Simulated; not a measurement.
# P2Fe2Se6, r2SCAN: a self-consistent calculation at fixed positions

Program: an electronic-structure code (development build), plane waves with its own PAW datasets. The cell is a slab in vacuum. It was generated, and needn't be a real material.

## Input

Lengths are in Å, energies in eV and positions fractional. Keys for the starting density, mixing and convergence are left out.

```yaml
crystal:
  lattice:
    - [6.433297, 0.0, 0.0]
    - [-0.270766, 7.430804, 0.0]
    - [0.0, 0.0, 14.433014]
  atoms:
    - { symbol: P, position: [0.221145, 0.162805, 0.159374] }
    - { symbol: Fe, position: [0.725264, 0.175238, 0.315331], spin: 4.0 }
    - { symbol: Fe, position: [0.707612, 0.401768, 0.082834], spin: 4.0 }
    - { symbol: Se, position: [0.011753, 0.224187, 0.022177] }
    - { symbol: Se, position: [0.575271, 0.107233, 0.138406] }
    - { symbol: Se, position: [0.056077, 0.974345, 0.259446] }
    - { symbol: P, position: [0.212133, 0.431635, 0.233717] }
    - { symbol: Se, position: [0.871282, 0.727368, 0.031209] }
    - { symbol: Se, position: [0.888686, 0.476676, 0.260743] }
    - { symbol: Se, position: [0.3743, 0.599378, 0.140361] }
kpoints:
  mp_grid: { grid: [3, 3, 1], shift: [0.0, 0.5, 0.0] }
magnetization:
  spin_polarized: true
scf:
  occupations: { method: gaussian, width: 0.0202 }
hamiltonian:
  pseudopotentials: { kind: paw }
  xc: r2scan
basis:
  ecutwfc: 500
```

## Result

- Free energy: -43355.1018 eV per cell, -4335.5102 eV per atom (its zero depends on the PAW datasets)
- Energy extrapolated to zero smearing: -43355.1018 eV per cell
- Valence electrons: 138
- k-points at the start of the run: 5
- Spin: collinear
- Total spin moment of the cell: about 2.0 μB

Electrons near each atom are the smooth valence density's integral over a sphere (radii in Å: P 1.39, Fe 1.40, Se 1.40). The spheres may overlap, only waves up to 11 Å⁻¹ are summed, and the values aren't ionic charges. The spin moments are the program's own, from other spheres that don't overlap.

| Atom | Electrons | Spin moment, μB |
|---|---|---|
| P 1 | 4.62 | 0.01 |
| Fe 2 | 14.80 | -3.36 |
| Fe 3 | 14.97 | 3.55 |
| Se 4 | 14.89 | 0.18 |
| Se 5 | 14.99 | 0.02 |
| Se 6 | 14.98 | -0.02 |
| P 7 | 4.98 | 0.00 |
| Se 8 | 14.62 | 0.88 |
| Se 9 | 15.12 | 0.02 |
| Se 10 | 15.13 | 0.07 |

Long-wave Fourier components of the smooth valence density, as its integral over the cell times exp(-iG·r), in electrons:

| h k l | d, Å | Re | Im |
|---|---|---|---|
| 0 0 1 | 14.433 | 59.6 | -91.5 |
| 0 1 0 | 7.431 | -7.32 | -27.2 |
| 0 0 2 | 7.216 | -15.3 | -41.7 |
| 0 1 1 | 6.607 | -31.8 | -2.29 |
| 0 1 -1 | 6.607 | 7.99 | -6.97 |
| 1 0 0 | 6.429 | 21.9 | 30.6 |
| 1 0 1 | 5.873 | 22.0 | 2.28 |
| 1 0 -1 | 5.873 | -10.6 | 18.9 |
| 0 1 2 | 5.177 | -6.98 | 20.0 |
| 0 1 -2 | 5.177 | -7.14 | -7.33 |
| 1 -1 0 | 4.952 | -13.2 | -7.00 |
| 0 0 3 | 4.811 | 14.0 | -5.88 |
| 1 0 2 | 4.800 | -0.96 | 24.4 |
| 1 0 -2 | 4.800 | 3.57 | -11.1 |

This state isn't known to be the ground state.
